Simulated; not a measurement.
# Ge2GdPt2, a composed functional: a self-consistent calculation at fixed positions

Program: an electronic-structure code (development build), plane waves with its own PAW datasets. The cell is a known structure type with other elements put in, then strained and with its atoms displaced. It was generated, and needn't be a real material.

## Input

Lengths are in Å, energies in eV and positions fractional. Keys for the starting density, mixing and convergence are left out.

```yaml
crystal:
  lattice:
    - [-0.047935, 4.160768, -0.011055]
    - [4.16365, -0.047935, 0.038596]
    - [2.01337, 2.069159, -4.779991]
  atoms:
    - { symbol: Ge, position: [0.396869, 0.357184, 0.278776] }
    - { symbol: Ge, position: [0.620888, 0.625716, 0.723339] }
    - { symbol: Gd, position: [0.089094, 0.996717, 0.949085], spin: 7.0 }
    - { symbol: Pt, position: [0.778084, 0.22905, 0.501266] }
    - { symbol: Pt, position: [0.22927, 0.762059, 0.517956] }
kpoints:
  mp_grid: { grid: [3, 3, 2], shift: [0, 0, 0] }
magnetization:
  spin_polarized: true
scf:
  occupations: { method: fermi_dirac, width: 0.0528 }
hamiltonian:
  pseudopotentials: { kind: paw }
  xc:
    exchange: hjs_pbesol
    correlation: pbesol
    exx: { coeff: 0.223, omega: 0.228 }
basis:
  ecutwfc: 420
```

## Result

The hybrid ran on the mesh above. Its free energy and density were then corrected to a 5×5×4 mesh, by adding the change that a PBEsol run showed between the two meshes.

- Free energy: -42622.5832 eV per cell, -8524.5166 eV per atom (its zero depends on the PAW datasets)
- Valence electrons: 82
- k-points at the start of the run: 10
- Spin: collinear
- Total spin moment of the cell: about 7.3 μB

Electrons near each atom are the smooth valence density's integral over a sphere (radii in Å: Ge 1.40, Gd 1.40, Pt 1.40). The spheres may overlap, only waves up to 11 Å⁻¹ are summed, and the values aren't ionic charges. The spin moments are the program's own, from other spheres that don't overlap.

| Atom | Electrons | Spin moment, μB |
|---|---|---|
| Ge 1 | 13.74 | 0.02 |
| Ge 2 | 13.95 | 0.01 |
| Gd 3 | 15.76 | 7.06 |
| Pt 4 | 17.59 | 0.11 |
| Pt 5 | 17.61 | 0.12 |

Long-wave Fourier components of the smooth valence density, as its integral over the cell times exp(-iG·r), in electrons:

| h k l | d, Å | Re | Im |
|---|---|---|---|
| 0 0 1 | 4.793 | -19.9 | 6.24 |
| 0 1 0 | 3.844 | 0.65 | -0.45 |
| 1 0 1 | 3.823 | -1.55 | -2.07 |
| 1 0 0 | 3.809 | -2.10 | -5.79 |
| 0 1 1 | 3.792 | -5.92 | 3.65 |
| 1 -1 0 | 2.977 | 6.60 | -6.69 |
| 1 1 1 | 2.909 | 7.26 | -1.17 |
| 0 1 -1 | 2.558 | 22.4 | -1.82 |
| 1 -1 1 | 2.548 | 21.0 | -3.62 |
| 1 0 2 | 2.540 | 25.9 | -0.55 |
| 1 0 -1 | 2.528 | 15.2 | -7.55 |
| 0 1 2 | 2.512 | 25.8 | 5.59 |
| 1 -1 -1 | 2.510 | 21.9 | -6.53 |
| 1 1 0 | 2.497 | 25.7 | -4.36 |

This state isn't known to be the ground state.
